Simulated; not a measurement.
# Fe2ErIn, PBE: a self-consistent calculation at fixed positions

Program: an electronic-structure code (development build), plane waves with its own PAW datasets. The cell is a known structure type with other elements put in, then strained and with its atoms displaced. It was generated, and needn't be a real material.

## Input

Lengths are in Å, energies in eV and positions fractional. Keys for the starting density, mixing and convergence are left out.

```yaml
crystal:
  lattice:
    - [0.060792, 3.112421, 3.135454]
    - [3.252672, -0.047089, 3.243334]
    - [3.277698, 3.245327, -0.072115]
  atoms:
    - { symbol: Fe, position: [0.290239, 0.205403, 0.213909] }
    - { symbol: Fe, position: [0.745803, 0.677266, 0.722332] }
    - { symbol: Er, position: [0.983578, 0.96551, 0.028716] }
    - { symbol: In, position: [0.493077, 0.455361, 0.470607] }
kpoints:
  mp_grid: { grid: [5, 5, 5], shift: [0.5, 0.5, 0.0] }
magnetization:
  spin_polarized: false
scf:
  occupations: { method: fermi_dirac }
  lower_state_search: "off"
hamiltonian:
  pseudopotentials: { kind: paw }
  xc: pbe
basis:
  ecutwfc: 420
```

## Result

- Free energy: -26643.2576 eV per cell, -6660.8144 eV per atom (its zero depends on the PAW datasets)
- Energy extrapolated to zero smearing: -26642.9405 eV per cell
- Valence electrons: 67
- k-points at the start of the run: 63
- Spin: not polarised

Electrons near each atom are the smooth valence density's integral over a sphere (radii in Å: Fe 1.40, Er 1.40, In 1.40). The spheres may overlap, only waves up to 11 Å⁻¹ are summed, and the values aren't ionic charges.

| Atom | Electrons |
|---|---|
| Fe 1 | 15.64 |
| Fe 2 | 15.60 |
| Er 3 | 20.35 |
| In 4 | 11.72 |

Long-wave Fourier components of the smooth valence density, as its integral over the cell times exp(-iG·r), in electrons:

| h k l | d, Å | Re | Im |
|---|---|---|---|
| 0 0 1 | 3.807 | 8.13 | -4.54 |
| 0 1 0 | 3.768 | 5.39 | 0.24 |
| 1 1 1 | 3.694 | 13.1 | 0.19 |
| 1 0 0 | 3.602 | 3.87 | 1.69 |
| 0 1 1 | 3.234 | 2.36 | -8.71 |
| 1 1 0 | 3.221 | -0.42 | 1.49 |
| 1 0 1 | 3.198 | -0.64 | -1.41 |
| 0 1 -1 | 2.336 | 35.7 | 8.38 |
| 1 1 2 | 2.305 | 31.0 | 14.6 |
| 1 2 1 | 2.296 | 27.4 | 21.5 |
| 1 0 -1 | 2.268 | 34.3 | -3.28 |
| 1 -1 0 | 2.244 | 33.3 | -11.2 |
| 2 1 1 | 2.208 | 31.9 | 11.4 |
| 1 0 2 | 1.974 | 6.84 | -3.98 |

This state isn't known to be the ground state.
